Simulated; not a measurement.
# S7NMg2Sc4, r2SCAN: a self-consistent calculation at fixed positions

Program: an electronic-structure code (development build), plane waves with its own PAW datasets. The cell is a crystal's, with a point defect. It was generated, and needn't be a real material.

## Input

Lengths are in Å, energies in eV and positions fractional. Keys for the starting density, mixing and convergence are left out.

```yaml
crystal:
  lattice:
    - [0.001438, 5.383961, 5.394112]
    - [5.087172, 0.235471, 5.160079]
    - [5.378746, 5.441502, -0.056103]
  atoms:
    - { symbol: S, position: [0.40834, 0.385032, 0.376976] }
    - { symbol: S, position: [0.39462, 0.864478, 0.862995] }
    - { symbol: "N", position: [0.383942, 0.390076, 0.845732] }
    - { symbol: S, position: [0.851355, 0.408215, 0.882528] }
    - { symbol: S, position: [0.851277, 0.38827, 0.371776] }
    - { symbol: S, position: [0.862013, 0.868279, 0.868566] }
    - { symbol: S, position: [0.380663, 0.868938, 0.381309] }
    - { symbol: S, position: [0.853752, 0.877933, 0.395544] }
    - { symbol: Mg, position: [0.0248, 0.983635, 0.995667] }
    - { symbol: Mg, position: [0.251372, 0.248289, 0.263819] }
    - { symbol: Sc, position: [0.615608, 0.648847, 0.609782] }
    - { symbol: Sc, position: [0.122631, 0.608063, 0.631106] }
    - { symbol: Sc, position: [0.627339, 0.623428, 0.12928] }
    - { symbol: Sc, position: [0.621372, 0.132466, 0.606276] }
kpoints:
  mp_grid: { grid: [3, 3, 3], shift: [0.5, 0.0, 0.0] }
magnetization:
  spin_polarized: false
scf:
  occupations: { method: fermi_dirac, width: 0.0388 }
  lower_state_search: "off"
hamiltonian:
  pseudopotentials: { kind: paw }
  xc: r2scan
total_charge: 1
basis:
  ecutwfc: 500
```

## Result

- Free energy: -19168.8888 eV per cell, -1369.2063 eV per atom (its zero depends on the PAW datasets)
- Energy extrapolated to zero smearing: -19168.8669 eV per cell
- Valence electrons: 110
- k-points at the start of the run: 14
- Spin: not polarised

Electrons near each atom are the smooth valence density's integral over a sphere (radii in Å: S 1.32, N 1.02, Mg 1.40, Sc 1.40). The spheres may overlap, only waves up to 11 Å⁻¹ are summed, and the values aren't ionic charges.

| Atom | Electrons |
|---|---|
| S 1 | 5.55 |
| S 2 | 5.46 |
| N 3 | 4.37 |
| S 4 | 5.45 |
| S 5 | 5.44 |
| S 6 | 5.37 |
| S 7 | 5.49 |
| S 8 | 5.45 |
| Mg 9 | 9.04 |
| Mg 10 | 9.01 |
| Sc 11 | 9.51 |
| Sc 12 | 9.38 |
| Sc 13 | 9.65 |
| Sc 14 | 9.60 |

Long-wave Fourier components of the smooth valence density, as its integral over the cell times exp(-iG·r), in electrons:

| h k l | d, Å | Re | Im |
|---|---|---|---|
| 0 0 1 | 6.248 | -7.95 | 4.21 |
| 1 1 1 | 6.157 | -4.60 | -7.68 |
| 1 0 0 | 6.154 | -7.79 | 6.10 |
| 0 1 0 | 5.800 | -5.61 | 7.03 |
| 1 1 0 | 5.297 | -1.10 | -1.11 |
| 1 0 1 | 5.286 | 4.66 | 0.09 |
| 0 1 1 | 5.220 | -2.32 | 2.06 |
| 1 0 -1 | 3.828 | 15.2 | -1.94 |
| 1 1 2 | 3.825 | 15.2 | 0.26 |
| 2 1 1 | 3.811 | 16.1 | -2.18 |
| 0 1 -1 | 3.676 | 14.8 | 1.90 |
| 1 2 1 | 3.617 | 15.8 | 3.52 |
| 1 -1 0 | 3.613 | 15.5 | -1.50 |
| 2 1 0 | 3.255 | 14.8 | 13.9 |

This state isn't known to be the ground state.
